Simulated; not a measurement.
# Cd2F12Sn2, r2SCAN: a self-consistent calculation at fixed positions

Program: an electronic-structure code (development build), plane waves with its own PAW datasets. The cell is a crystal's, with a point defect. It was generated, and needn't be a real material.

## Input

Lengths are in Å, energies in eV and positions fractional. Keys for the starting density, mixing and convergence are left out.

```yaml
crystal:
  lattice:
    - [5.11739, 0.005002, 0.010046]
    - [0.005002, 5.13744, 0.04793]
    - [0.014901, 0.071091, 7.621692]
  atoms:
    - { symbol: Cd, position: [0.018861, 0.001557, 0.513546] }
    - { symbol: Cd, position: [0.996757, 0.990167, 0.01786] }
    - { symbol: F, position: [0.47696, 0.495132, 0.748593] }
    - { symbol: Sn, position: [0.457441, 0.446514, 0.258417] }
    - { symbol: F, position: [0.198706, 0.282055, 0.326972] }
    - { symbol: F, position: [0.70449, 0.204602, 0.819654] }
    - { symbol: F, position: [0.808392, 0.736237, 0.30573] }
    - { symbol: F, position: [0.290148, 0.821552, 0.803027] }
    - { symbol: F, position: [0.788554, 0.771791, 0.674078] }
    - { symbol: F, position: [0.274039, 0.816479, 0.19241] }
    - { symbol: F, position: [0.167435, 0.272865, 0.682588] }
    - { symbol: F, position: [0.734939, 0.172047, 0.149291] }
    - { symbol: F, position: [0.339372, 0.688393, 0.503697] }
    - { symbol: F, position: [0.307256, 0.326441, 0.005497] }
    - { symbol: Sn, position: [0.650681, 0.295097, 0.538327] }
    - { symbol: F, position: [0.667342, 0.648988, 0.976511] }
kpoints:
  mp_grid: { grid: [4, 4, 3], shift: [0.5, 0.0, 0.5] }
magnetization:
  spin_polarized: false
scf:
  occupations: { method: fermi_dirac }
  lower_state_search: "off"
hamiltonian:
  pseudopotentials: { kind: paw }
  xc: r2scan
basis:
  ecutwfc: 500
```

## Result

- Free energy: -38317.0238 eV per cell, -2394.8140 eV per atom (its zero depends on the PAW datasets)
- Energy extrapolated to zero smearing: -38316.9048 eV per cell
- Valence electrons: 152
- k-points at the start of the run: 24
- Spin: not polarised

Electrons near each atom are the smooth valence density's integral over a sphere (radii in Å: Cd 1.40, F 0.96, Sn 1.40). The spheres may overlap, only waves up to 11 Å⁻¹ are summed, and the values aren't ionic charges.

| Atom | Electrons |
|---|---|
| Cd 1 | 18.90 |
| Cd 2 | 18.68 |
| F 3 | 6.52 |
| Sn 4 | 13.08 |
| F 5 | 7.00 |
| F 6 | 6.60 |
| F 7 | 6.66 |
| F 8 | 6.51 |
| F 9 | 6.66 |
| F 10 | 6.73 |
| F 11 | 6.65 |
| F 12 | 6.78 |
| F 13 | 6.69 |
| F 14 | 6.67 |
| Sn 15 | 12.19 |
| F 16 | 6.54 |

Long-wave Fourier components of the smooth valence density, as the integral over the cell of the density times exp(-iG·r), in electrons:

| h k l | d, Å | Re | Im |
|---|---|---|---|
| 0 0 1 | 7.621 | -5.75 | -1.56 |
| 0 1 0 | 5.137 | 13.2 | -7.83 |
| 1 0 0 | 5.117 | 5.65 | -1.85 |
| 0 1 1 | 4.297 | 3.87 | 5.51 |
| 1 0 1 | 4.256 | -6.16 | 1.35 |
| 1 0 -1 | 4.241 | 3.75 | 1.35 |
| 0 1 -1 | 4.223 | 4.21 | 0.09 |
| 0 0 2 | 3.810 | 10.5 | -10.3 |
| 1 1 0 | 3.629 | 47.7 | 7.05 |
| 1 -1 0 | 3.622 | 45.2 | -1.49 |
| 1 1 1 | 3.297 | 2.55 | 0.88 |
| 1 -1 -1 | 3.284 | 2.04 | 6.59 |
| 1 -1 1 | 3.258 | 0.58 | -3.49 |
| 1 1 -1 | 3.256 | -8.72 | -0.02 |

This state isn't known to be the ground state.
